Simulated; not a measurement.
# Hg4Mn3, r2SCAN: a self-consistent calculation at fixed positions

Program: an electronic-structure code (development build), plane waves with its own PAW datasets. The cell is a crystal's, with a point defect. It was generated, and needn't be a real material.

## Input

Lengths are in Å, energies in eV and positions fractional. Keys for the starting density, mixing and convergence are left out.

```yaml
crystal:
  lattice:
    - [6.759753, 3.334789, 0.037874]
    - [0.022257, 6.625064, -0.019415]
    - [0.023791, -0.009708, 3.31411]
  atoms:
    - { symbol: Hg, position: [0.994204, 0.994125, 0.065172] }
    - { symbol: Hg, position: [0.989498, 0.513556, 0.992279] }
    - { symbol: Hg, position: [0.517557, 0.236664, 0.095358] }
    - { symbol: Hg, position: [0.482827, 0.746154, 0.100508] }
    - { symbol: Mn, position: [0.236596, 0.141126, 0.515007] }
    - { symbol: Mn, position: [0.228781, 0.613152, 0.524985] }
    - { symbol: Mn, position: [0.740366, 0.935599, 0.518345] }
kpoints:
  mp_grid: { grid: [3, 3, 5], shift: [0.0, 0.5, 0.0] }
magnetization:
  spin_polarized: false
scf:
  occupations: { method: fermi_dirac }
  lower_state_search: "off"
hamiltonian:
  pseudopotentials: { kind: paw }
  xc: r2scan
basis:
  ecutwfc: 500
```

## Result

- Free energy: -67013.4433 eV per cell, -9573.3490 eV per atom (its zero depends on the PAW datasets)
- Energy extrapolated to zero smearing: -67013.1526 eV per cell
- Valence electrons: 125
- k-points at the start of the run: 23
- Spin: not polarised

Electrons near each atom are the smooth valence density's integral over a sphere (radii in Å: Hg 1.40, Mn 1.40). The spheres may overlap, only waves up to 11 Å⁻¹ are summed, and the values aren't ionic charges.

| Atom | Electrons |
|---|---|
| Hg 1 | 18.67 |
| Hg 2 | 18.61 |
| Hg 3 | 18.71 |
| Hg 4 | 18.55 |
| Mn 5 | 14.03 |
| Mn 6 | 14.11 |
| Mn 7 | 14.28 |

Long-wave Fourier components of the smooth valence density, as its integral over the cell times exp(-iG·r), in electrons:

| h k l | d, Å | Re | Im |
|---|---|---|---|
| 1 0 0 | 6.748 | 2.33 | -11.7 |
| 1 1 0 | 5.963 | -5.64 | 15.8 |
| 0 1 0 | 5.931 | 11.8 | 5.82 |
| 2 1 0 | 3.733 | -13.9 | -2.53 |
| 1 -1 0 | 3.710 | 0.96 | 10.2 |
| 2 0 0 | 3.374 | 21.2 | -3.42 |
| 0 0 1 | 3.314 | 15.1 | -16.3 |
| 1 2 0 | 3.312 | 23.8 | 8.30 |
| 1 0 1 | 2.991 | 3.50 | 21.6 |
| 2 2 0 | 2.981 | -9.72 | 10.2 |
| 0 2 0 | 2.966 | 6.55 | -16.6 |
| 1 0 -1 | 2.958 | 0.51 | 1.16 |
| 0 1 -1 | 2.907 | -8.11 | 4.03 |
| 1 1 1 | 2.898 | 5.21 | -15.9 |

This state isn't known to be the ground state.
